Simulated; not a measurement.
# CePd3B, a composed functional: a self-consistent calculation at fixed positions

Program: an electronic-structure code (development build), plane waves with its own PAW datasets. The cell is a slab in vacuum. It was generated, and needn't be a real material.

## Input

Lengths are in Å, energies in eV and positions fractional. Keys for the starting density, mixing and convergence are left out.

```yaml
crystal:
  lattice:
    - [4.265534, 0.0, 0.0]
    - [-0.069409, -4.299143, 0.0]
    - [0.0, 0.0, 16.614519]
  atoms:
    - { symbol: Ce, position: [0.980703, 0.965941, 0.198956], spin: 1.0 }
    - { symbol: Pd, position: [0.508612, 0.522154, 0.183378], spin: 1.0 }
    - { symbol: Pd, position: [0.955295, 0.445346, 0.073566], spin: 1.0 }
    - { symbol: Pd, position: [0.509618, 0.948939, 0.056715], spin: 1.0 }
    - { symbol: B, position: [0.47543, 0.483962, 0.05885] }
kpoints:
  mp_grid: { grid: [4, 4, 1], shift: [0.5, 0.5, 0.0] }
magnetization:
  spin_polarized: true
scf:
  occupations: { method: cold, width: 0.0285 }
hamiltonian:
  pseudopotentials: { kind: paw }
  xc: { exchange: r2scan, correlation: pbesol }
basis:
  ecutwfc: 500
```

## Result

- Free energy: -27738.6339 eV per cell, -5547.7268 eV per atom (its zero depends on the PAW datasets)
- Energy extrapolated to zero smearing: -27738.6339 eV per cell
- Valence electrons: 69
- k-points at the start of the run: 8
- Spin: collinear
- Total spin moment of the cell: about 1.0 μB

Electrons near each atom are the smooth valence density's integral over a sphere (radii in Å: Ce 1.40, Pd 1.40, B 1.15). The spheres may overlap, only waves up to 11 Å⁻¹ are summed, and the values aren't ionic charges. The spin moments are the program's own, from other spheres that don't overlap.

| Atom | Electrons | Spin moment, μB |
|---|---|---|
| Ce 1 | 9.32 | 1.00 |
| Pd 2 | 17.52 | -0.02 |
| Pd 3 | 17.45 | -0.01 |
| Pd 4 | 17.38 | -0.01 |
| B 5 | 3.01 | -0.01 |

Long-wave Fourier components of the smooth valence density, as its integral over the cell times exp(-iG·r), in electrons:

| h k l | d, Å | Re | Im |
|---|---|---|---|
| 0 0 1 | 16.614 | 46.1 | -42.3 |
| 0 0 2 | 8.307 | 5.38 | -45.2 |
| 0 0 3 | 5.538 | -10.7 | -21.4 |
| 0 1 0 | 4.299 | -9.36 | 3.03 |
| 1 0 0 | 4.265 | -9.94 | 6.17 |
| 0 1 1 | 4.162 | -2.10 | 9.61 |
| 0 1 -1 | 4.162 | -7.23 | -7.51 |
| 0 0 4 | 4.154 | -1.21 | -8.70 |
| 1 0 1 | 4.131 | -2.92 | 10.8 |
| 1 0 -1 | 4.131 | -9.77 | -1.53 |
| 0 1 2 | 3.818 | 6.26 | 7.22 |
| 0 1 -2 | 3.818 | 3.66 | -11.2 |
| 1 0 2 | 3.794 | 4.96 | 7.47 |
| 1 0 -2 | 3.794 | -3.87 | -4.29 |

This state isn't known to be the ground state. An open f shell has many self-consistent states, and a run often ends in a higher one.
